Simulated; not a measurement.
# Cr2N2, PBE +U: a self-consistent calculation at fixed positions

Program: an electronic-structure code (development build), plane waves with its own PAW datasets. The cell is a known structure type with other elements put in, at an estimated volume. It was generated, and needn't be a real material.

## Input

Lengths are in Å, energies in eV and positions fractional. Keys for the starting density, mixing and convergence are left out.

```yaml
crystal:
  lattice:
    - [2.1945453, 2.1945453, 0.0]
    - [-2.1945453, 2.1945453, 0.0]
    - [0.0, 0.0, 4.38909061]
  atoms:
    - { symbol: Cr, position: [0.0, 0.0, 0.0], spin: 3.0 }
    - { symbol: Cr, position: [0.5, 0.5, 0.5], spin: 3.0 }
    - { symbol: "N", position: [0.5, 0.0, 0.25] }
    - { symbol: "N", position: [0.0, 0.5, 0.75] }
kpoints:
  mp_grid: { grid: [6, 6, 4], shift: [0.0, 0.0, 0.0] }
magnetization:
  spin_polarized: true
scf:
  occupations: { method: fermi_dirac, width: 0.0193 }
hamiltonian:
  pseudopotentials: { kind: paw }
  xc: pbe
  hubbard:
    projectors: all-electron-ortho-atomic
    sites: [{ species: Cr, l: d, u_eff: 4.85 }]
basis:
  ecutwfc: 420
```

## Result

- Free energy: -7517.5248 eV per cell, -1879.3812 eV per atom (its zero depends on the PAW datasets)
- Energy extrapolated to zero smearing: -7517.5235 eV per cell
- Valence electrons: 38
- k-points at the start of the run: 30
- Spin: collinear
- Total spin moment of the cell: about 6.0 μB

Electrons near each atom are the smooth valence density's integral over a sphere (radii in Å: Cr 1.40, N 1.02). The spheres may overlap, only waves up to 11 Å⁻¹ are summed, and the values aren't ionic charges. The spin moments are the program's own, from other spheres that don't overlap.

| Atom | Electrons | Spin moment, μB |
|---|---|---|
| Cr 1 | 14.38 | 2.58 |
| Cr 2 | 14.38 | 2.58 |
| N 3 | 5.14 | -0.39 |
| N 4 | 5.14 | -0.39 |

Long-wave Fourier components of the smooth valence density, as its integral over the cell times exp(-iG·r), in electrons:

| h k l | d, Å | Re | Im |
|---|---|---|---|
| 0 1 1 | 2.534 | 16.6 | -5.98 |
| 0 1 -1 | 2.534 | 16.6 | 5.98 |
| 1 0 1 | 2.534 | 16.6 | 5.98 |
| 1 0 -1 | 2.534 | 16.6 | -5.98 |
| 0 0 2 | 2.195 | 9.80 | 0.00 |
| 1 1 0 | 2.195 | 9.81 | 0.00 |
| 1 -1 0 | 2.195 | 9.81 | 0.00 |
| 1 1 2 | 1.552 | 11.9 | 0.00 |
| 1 1 -2 | 1.552 | 11.9 | 0.00 |
| 1 -1 2 | 1.552 | 11.9 | 0.00 |
| 1 -1 -2 | 1.552 | 11.9 | 0.00 |
| 0 2 0 | 1.552 | 11.9 | 0.00 |
| 2 0 0 | 1.552 | 11.9 | 0.00 |
| 0 1 3 | 1.323 | 7.10 | 1.31 |

This state isn't known to be the ground state.
